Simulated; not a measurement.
# Ba2TiBrO2, r2SCAN +U with spin-orbit coupling: a self-consistent calculation at fixed positions

Program: an electronic-structure code (development build), plane waves with its own PAW datasets. The cell is a known structure type with other elements put in, at an estimated volume. It was generated, and needn't be a real material.

## Input

Lengths are in Å, energies in eV and positions fractional. Keys for the starting density, mixing and convergence are left out.

```yaml
crystal:
  lattice:
    - [4.307447, 0.0, 0.0]
    - [-2.153724, 3.730364, 0.0]
    - [-2.153724, 1.243455, 9.866238]
  atoms:
    - { symbol: Ba, position: [0.7475, 0.2525, 0.2425] }
    - { symbol: Ba, position: [0.2525, 0.7475, 0.7575] }
    - { symbol: Ti, position: [0.5, 0.5, 0.5], spin: 1, spin_axis: [0.76879, -0.20042, 0.60729] }
    - { symbol: Br, position: [0.0, 0.0, 0.0] }
    - { symbol: O, position: [0.439, 0.561, 0.317] }
    - { symbol: O, position: [0.561, 0.439, 0.683] }
kpoints:
  mp_grid: { grid: [5, 5, 2], shift: [0.5, 0.5, 0.5] }
magnetization:
  noncollinear: true
  spin_orbit: true
scf:
  occupations: { method: fermi_dirac }
hamiltonian:
  pseudopotentials: { kind: paw_fr }
  xc: r2scan
  hubbard:
    projectors: all-electron-ortho-atomic
    sites: [{ species: Ti, l: d, u_eff: 1.7 }]
basis:
  ecutwfc: 500
```

## Result

- Free energy: -18340.3810 eV per cell, -3056.7302 eV per atom (its zero depends on the PAW datasets)
- Energy extrapolated to zero smearing: -18340.3678 eV per cell
- Valence electrons: 51
- k-points at the start of the run: 25
- Spin: spinor wavefunctions
- Total spin moment of the cell: about (0.8, -0.2, 0.6) μB

Electrons near each atom are the smooth valence density's integral over a sphere (radii in Å: Ba 1.40, Ti 1.40, Br 1.40, O 0.95). The spheres may overlap, only waves up to 11 Å⁻¹ are summed, and the values aren't ionic charges. The spin moments are the program's own, under a smooth weight round each atom that overlaps its neighbours', so an atom can show some of a neighbour's spin and they needn't add up to the total.

| Atom | Electrons | Spin moment (x, y, z), μB |
|---|---|---|
| Ba 1 | 7.39 | 0.00, 0.00, 0.00 |
| Ba 2 | 7.39 | 0.00, 0.00, 0.00 |
| Ti 3 | 11.57 | 0.60, -0.16, 0.47 |
| Br 4 | 6.14 | 0.00, 0.00, 0.00 |
| O 5 | 5.77 | 0.02, 0.00, 0.01 |
| O 6 | 5.77 | 0.02, 0.00, 0.01 |

Eigenvalues of the Hubbard occupation matrices (spin and orbital together):

- Ti 3 3d: 0.04 0.06 0.06 0.14 0.14 0.16 0.16 0.37 0.46 0.96

Long-wave Fourier components of the smooth valence density, as its integral over the cell times exp(-iG·r), in electrons:

| h k l | d, Å | Re | Im |
|---|---|---|---|
| 0 0 1 | 9.866 | -8.89 | 0.00 |
| 0 0 2 | 4.933 | -5.20 | 0.00 |
| 0 1 0 | 3.701 | -14.0 | 0.00 |
| 1 -1 -1 | 3.701 | -14.0 | 0.00 |
| 1 0 0 | 3.701 | -14.0 | 0.00 |
| 0 1 1 | 3.617 | 10.1 | 0.00 |
| 1 -1 0 | 3.617 | 10.1 | 0.00 |
| 1 0 -1 | 3.617 | 10.1 | 0.00 |
| 0 1 -1 | 3.331 | 19.7 | 0.00 |
| 1 -1 -2 | 3.331 | 19.7 | 0.00 |
| 1 0 1 | 3.331 | 19.7 | 0.00 |
| 0 0 3 | 3.289 | 3.62 | 0.00 |
| 0 1 2 | 3.156 | -1.58 | 0.00 |
| 1 -1 1 | 3.156 | -1.61 | 0.00 |

This state isn't known to be the ground state.
